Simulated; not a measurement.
# NaBiCs2Cl6, r2SCAN: a self-consistent calculation at fixed positions

Program: an electronic-structure code (development build), plane waves with its own PAW datasets. The cell is strained, with displaced atoms. It was generated, and needn't be a real material.

## Input

Lengths are in Å, energies in eV and positions fractional. Keys for the starting density, mixing and convergence are left out.

```yaml
crystal:
  lattice:
    - [0.024534, 5.511062, 5.54287]
    - [5.654171, 0.050222, 5.517182]
    - [5.457615, 5.288818, 0.246778]
  atoms:
    - { symbol: Na, position: [0.006647, 0.003793, 0.993337] }
    - { symbol: Bi, position: [0.501135, 0.504894, 0.494237] }
    - { symbol: Cs, position: [0.256733, 0.248681, 0.249701] }
    - { symbol: Cs, position: [0.747622, 0.748138, 0.749101] }
    - { symbol: Cl, position: [0.742626, 0.247586, 0.253863] }
    - { symbol: Cl, position: [0.253303, 0.746943, 0.251946] }
    - { symbol: Cl, position: [0.25454, 0.749158, 0.753144] }
    - { symbol: Cl, position: [0.753841, 0.243404, 0.751166] }
    - { symbol: Cl, position: [0.247514, 0.249103, 0.742679] }
    - { symbol: Cl, position: [0.749185, 0.747101, 0.252478] }
kpoints:
  mp_grid: { grid: [3, 3, 3], shift: [0.5, 0.0, 0.0] }
magnetization:
  spin_polarized: false
scf:
  occupations: { method: fermi_dirac, width: 0.0734 }
  lower_state_search: "off"
hamiltonian:
  pseudopotentials: { kind: paw }
  xc: r2scan
basis:
  ecutwfc: 500
```

## Result

- Free energy: -31791.2504 eV per cell, -3179.1250 eV per atom (its zero depends on the PAW datasets)
- Energy extrapolated to zero smearing: -31791.2504 eV per cell
- Valence electrons: 84
- k-points at the start of the run: 14
- Spin: not polarised

Electrons near each atom are the smooth valence density's integral over a sphere (radii in Å: Na 1.40, Bi 1.40, Cs 1.40, Cl 1.28). The spheres may overlap, only waves up to 11 Å⁻¹ are summed, and the values aren't ionic charges.

| Atom | Electrons |
|---|---|
| Na 1 | 8.31 |
| Bi 2 | 12.52 |
| Cs 3 | 6.67 |
| Cs 4 | 6.67 |
| Cl 5 | 6.21 |
| Cl 6 | 6.24 |
| Cl 7 | 6.21 |
| Cl 8 | 6.23 |
| Cl 9 | 6.23 |
| Cl 10 | 6.23 |

Long-wave Fourier components of the smooth valence density, as the integral over the cell of the density times exp(-iG·r), in electrons:

| h k l | d, Å | Re | Im |
|---|---|---|---|
| 1 1 1 | 6.404 | -3.16 | -0.15 |
| 1 0 0 | 6.368 | -5.06 | -0.25 |
| 0 1 0 | 6.319 | -4.17 | 0.13 |
| 0 0 1 | 6.025 | -4.59 | -0.04 |
| 0 1 1 | 5.538 | 18.9 | 0.74 |
| 1 1 0 | 5.398 | 18.8 | -0.87 |
| 1 0 1 | 5.367 | 18.8 | 0.98 |
| 1 2 1 | 3.948 | 16.6 | -0.86 |
| 1 -1 0 | 3.920 | 16.5 | 0.39 |
| 2 1 1 | 3.908 | 16.4 | -0.86 |
| 1 1 2 | 3.792 | 16.1 | 1.33 |
| 1 0 -1 | 3.788 | 16.1 | -1.54 |
| 0 1 -1 | 3.712 | 15.9 | -1.10 |
| 0 2 1 | 3.376 | -1.45 | 0.18 |

This state isn't known to be the ground state.
